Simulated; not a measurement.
# Y2Te2, a composed functional: a self-consistent calculation at fixed positions

Program: an electronic-structure code (development build), plane waves with its own PAW datasets. The cell is strained, with displaced atoms. It was generated, and needn't be a real material.

## Input

Lengths are in Å, energies in eV and positions fractional. Keys for the starting density, mixing and convergence are left out.

```yaml
crystal:
  lattice:
    - [-6.019559, 2.970563, 3.175793]
    - [3.022605, -0.00633, 3.207774]
    - [3.04566, 3.071707, -0.029384]
  atoms:
    - { symbol: "Y", position: [0.993782, 0.969956, 0.022662] }
    - { symbol: "Y", position: [0.504614, 0.506551, 0.497075] }
    - { symbol: Te, position: [0.25735, 0.761335, 0.763595] }
    - { symbol: Te, position: [0.750631, 0.26356, 0.242716] }
kpoints:
  mp_grid: { grid: [3, 5, 5], shift: [0.5, 0.0, 0.0] }
magnetization:
  spin_polarized: false
scf:
  occupations: { method: fermi_dirac }
  lower_state_search: "off"
hamiltonian:
  pseudopotentials: { kind: paw }
  xc: { exchange: slater, correlation: pbe }
basis:
  ecutwfc: 420
```

## Result

- Free energy: -20945.0763 eV per cell, -5236.2691 eV per atom (its zero depends on the PAW datasets)
- Energy extrapolated to zero smearing: -20945.0434 eV per cell
- Valence electrons: 54
- k-points at the start of the run: 38
- Spin: not polarised

Electrons near each atom are the smooth valence density's integral over a sphere (radii in Å: Y 1.40, Te 1.40). The spheres may overlap, only waves up to 11 Å⁻¹ are summed, and the values aren't ionic charges.

| Atom | Electrons |
|---|---|
| Y 1 | 8.85 |
| Y 2 | 8.87 |
| Te 3 | 14.21 |
| Te 4 | 14.23 |

Long-wave Fourier components of the smooth valence density, as its integral over the cell times exp(-iG·r), in electrons:

| h k l | d, Å | Re | Im |
|---|---|---|---|
| 1 0 0 | 7.050 | -0.61 | 0.65 |
| 0 1 0 | 3.842 | -0.28 | 1.56 |
| 0 0 1 | 3.723 | 1.38 | -1.07 |
| 1 -1 -1 | 3.676 | -0.83 | -0.06 |
| 1 0 -1 | 3.608 | -9.21 | 0.96 |
| 1 -1 0 | 3.570 | -9.11 | -2.02 |
| 0 1 1 | 3.564 | -8.94 | 2.27 |
| 2 0 0 | 3.525 | -9.01 | 1.20 |
| 1 1 0 | 3.207 | 30.7 | -1.15 |
| 1 0 1 | 3.047 | 29.3 | -1.44 |
| 2 -1 -1 | 3.022 | 29.1 | 0.88 |
| 2 0 -1 | 2.866 | -0.54 | 1.49 |
| 1 1 1 | 2.844 | 1.41 | 0.50 |
| 2 -1 0 | 2.780 | 0.83 | -0.43 |

This state isn't known to be the ground state.
